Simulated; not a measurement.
# F12Re2K4, r2SCAN: a self-consistent calculation at fixed positions

Program: an electronic-structure code (development build), plane waves with its own PAW datasets. The cell is a slab in vacuum. It was generated, and needn't be a real material.

## Input

Lengths are in Å, energies in eV and positions fractional. Keys for the starting density, mixing and convergence are left out.

```yaml
crystal:
  lattice:
    - [5.640799, 0.0, 0.0]
    - [2.767536, 4.935382, 0.0]
    - [0.0, 0.0, 23.9988201]
  atoms:
    - { symbol: F, position: [0.17459, 0.669697, 0.36213069] }
    - { symbol: F, position: [0.183433, 0.683806, 0.55260323] }
    - { symbol: F, position: [0.152443, 0.148223, 0.3650705] }
    - { symbol: F, position: [0.147598, 0.161728, 0.55110021] }
    - { symbol: F, position: [0.675499, 0.160324, 0.36899681] }
    - { symbol: F, position: [0.694257, 0.147692, 0.55042881] }
    - { symbol: F, position: [0.862248, 0.337472, 0.45191301] }
    - { symbol: F, position: [0.821752, 0.324232, 0.64095861] }
    - { symbol: F, position: [0.312648, 0.838935, 0.4500716] }
    - { symbol: F, position: [0.345313, 0.820849, 0.63536993] }
    - { symbol: F, position: [0.842242, 0.842805, 0.44796969] }
    - { symbol: F, position: [0.819425, 0.847396, 0.62862377] }
    - { symbol: Re, position: [0.01186, 0.983931, 0.40993391] }
    - { symbol: Re, position: [0.024349, 0.999586, 0.590084] }
    - { symbol: K, position: [0.283597, 0.369208, 0.45753571] }
    - { symbol: K, position: [0.32411, 0.349613, 0.64581592] }
    - { symbol: K, position: [0.607903, 0.66279, 0.35418408] }
    - { symbol: K, position: [0.645006, 0.654281, 0.53472537] }
kpoints:
  mp_grid: { grid: [4, 4, 1], shift: [0.5, 0.5, 0.0] }
magnetization:
  spin_polarized: false
scf:
  occupations: { method: gaussian, width: 0.0101 }
  lower_state_search: "off"
hamiltonian:
  pseudopotentials: { kind: paw }
  xc: r2scan
efield:
  axis: 3
  dipole_correction: true
basis:
  ecutwfc: 500
```

## Result

- Free energy: -37655.5199 eV per cell, -2091.9733 eV per atom (its zero depends on the PAW datasets)
- Energy extrapolated to zero smearing: -37655.5181 eV per cell
- Valence electrons: 150
- k-points at the start of the run: 8
- Spin: not polarised

Electrons near each atom are the smooth valence density's integral over a sphere (radii in Å: F 0.96, Re 1.40, K 1.40). The spheres may overlap, only waves up to 11 Å⁻¹ are summed, and the values aren't ionic charges.

| Atom | Electrons |
|---|---|
| F 1 | 6.80 |
| F 2 | 6.88 |
| F 3 | 6.82 |
| F 4 | 6.95 |
| F 5 | 6.79 |
| F 6 | 6.81 |
| F 7 | 6.78 |
| F 8 | 6.74 |
| F 9 | 6.90 |
| F 10 | 6.78 |
| F 11 | 6.88 |
| F 12 | 6.76 |
| Re 13 | 15.31 |
| Re 14 | 15.33 |
| K 15 | 7.87 |
| K 16 | 7.82 |
| K 17 | 7.85 |
| K 18 | 7.86 |

Long-wave Fourier components of the smooth valence density, as the integral over the cell of the density times exp(-iG·r), in electrons:

| h k l | d, Å | Re | Im |
|---|---|---|---|
| 0 0 1 | 23.999 | -121 | -0.20 |
| 0 0 2 | 11.999 | 51.1 | 0.49 |
| 0 0 3 | 8.000 | 16.6 | -0.78 |
| 0 0 4 | 6.000 | -47.6 | 0.87 |
| 0 1 0 | 4.935 | 22.5 | 3.03 |
| 1 0 0 | 4.920 | 23.8 | -5.06 |
| 1 1 0 | 4.875 | 30.3 | -4.63 |
| 0 1 1 | 4.834 | -16.5 | -2.87 |
| 0 1 -1 | 4.834 | -22.2 | -2.50 |
| 1 0 1 | 4.820 | -21.3 | 3.37 |
| 1 0 -1 | 4.820 | -20.8 | 4.48 |
| 0 0 5 | 4.800 | 37.1 | -0.65 |
| 1 1 1 | 4.777 | -25.9 | 2.73 |
| 1 1 -1 | 4.777 | -23.5 | 4.64 |

This state isn't known to be the ground state.
